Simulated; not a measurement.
# F6Cs2MoMn, a composed functional: a self-consistent calculation at fixed positions

Program: an electronic-structure code (development build), plane waves with its own PAW datasets. The cell is a known structure type with other elements put in, at an estimated volume. It was generated, and needn't be a real material.

## Input

Lengths are in Å, energies in eV and positions fractional. Keys for the starting density, mixing and convergence are left out.

```yaml
crystal:
  lattice:
    - [0.0, 4.390454, 4.390454]
    - [4.390454, 0.0, 4.390454]
    - [4.390454, 4.390454, 0.0]
  atoms:
    - { symbol: F, position: [0.736, 0.264, 0.264] }
    - { symbol: F, position: [0.264, 0.736, 0.264] }
    - { symbol: F, position: [0.264, 0.736, 0.736] }
    - { symbol: F, position: [0.736, 0.264, 0.736] }
    - { symbol: F, position: [0.264, 0.264, 0.736] }
    - { symbol: F, position: [0.736, 0.736, 0.264] }
    - { symbol: Cs, position: [0.25, 0.25, 0.25] }
    - { symbol: Cs, position: [0.75, 0.75, 0.75] }
    - { symbol: Mo, position: [0.5, 0.5, 0.5] }
    - { symbol: Mn, position: [0.0, 0.0, 0.0] }
kpoints:
  mp_grid: { grid: [4, 4, 4], shift: [0.0, 0.0, 0.0] }
magnetization:
  spin_polarized: false
scf:
  occupations: { method: gaussian, width: 0.0994 }
  lower_state_search: "off"
hamiltonian:
  pseudopotentials: { kind: paw }
  xc: { exchange: pbe, correlation: pbe }
basis:
  ecutwfc: 420
```

## Result

- Free energy: -25047.7160 eV per cell, -2504.7716 eV per atom (its zero depends on the PAW datasets)
- Energy extrapolated to zero smearing: -25047.6449 eV per cell
- Valence electrons: 89
- k-points at the start of the run: 8
- Spin: not polarised

Electrons near each atom are the smooth valence density's integral over a sphere (radii in Å: F 0.96, Cs 1.40, Mo 1.40, Mn 1.40). The spheres may overlap, only waves up to 11 Å⁻¹ are summed, and the values aren't ionic charges.

| Atom | Electrons |
|---|---|
| F 1 | 6.70 |
| F 2 | 6.70 |
| F 3 | 6.70 |
| F 4 | 6.70 |
| F 5 | 6.70 |
| F 6 | 6.70 |
| Cs 7 | 6.73 |
| Cs 8 | 6.73 |
| Mo 9 | 12.79 |
| Mn 10 | 13.88 |

Long-wave Fourier components of the smooth valence density, as its integral over the cell times exp(-iG·r), in electrons:

| h k l | d, Å | Re | Im |
|---|---|---|---|
| 0 1 0 | 5.070 | -1.50 | 0.00 |
| 1 0 0 | 5.070 | -1.50 | 0.00 |
| 0 0 1 | 5.070 | -1.50 | 0.00 |
| 1 1 1 | 5.070 | -1.50 | 0.00 |
| 0 1 1 | 4.391 | 24.9 | 0.00 |
| 1 0 1 | 4.391 | 24.9 | 0.00 |
| 1 1 0 | 4.391 | 24.9 | 0.00 |
| 1 2 1 | 3.104 | 14.1 | 0.00 |
| 1 -1 0 | 3.104 | 14.1 | 0.00 |
| 2 1 1 | 3.104 | 14.1 | 0.00 |
| 0 1 -1 | 3.104 | 14.1 | 0.00 |
| 1 0 -1 | 3.104 | 14.1 | 0.00 |
| 1 1 2 | 3.104 | 14.1 | 0.00 |
| 0 1 2 | 2.647 | 3.79 | 0.00 |

This state isn't known to be the ground state.
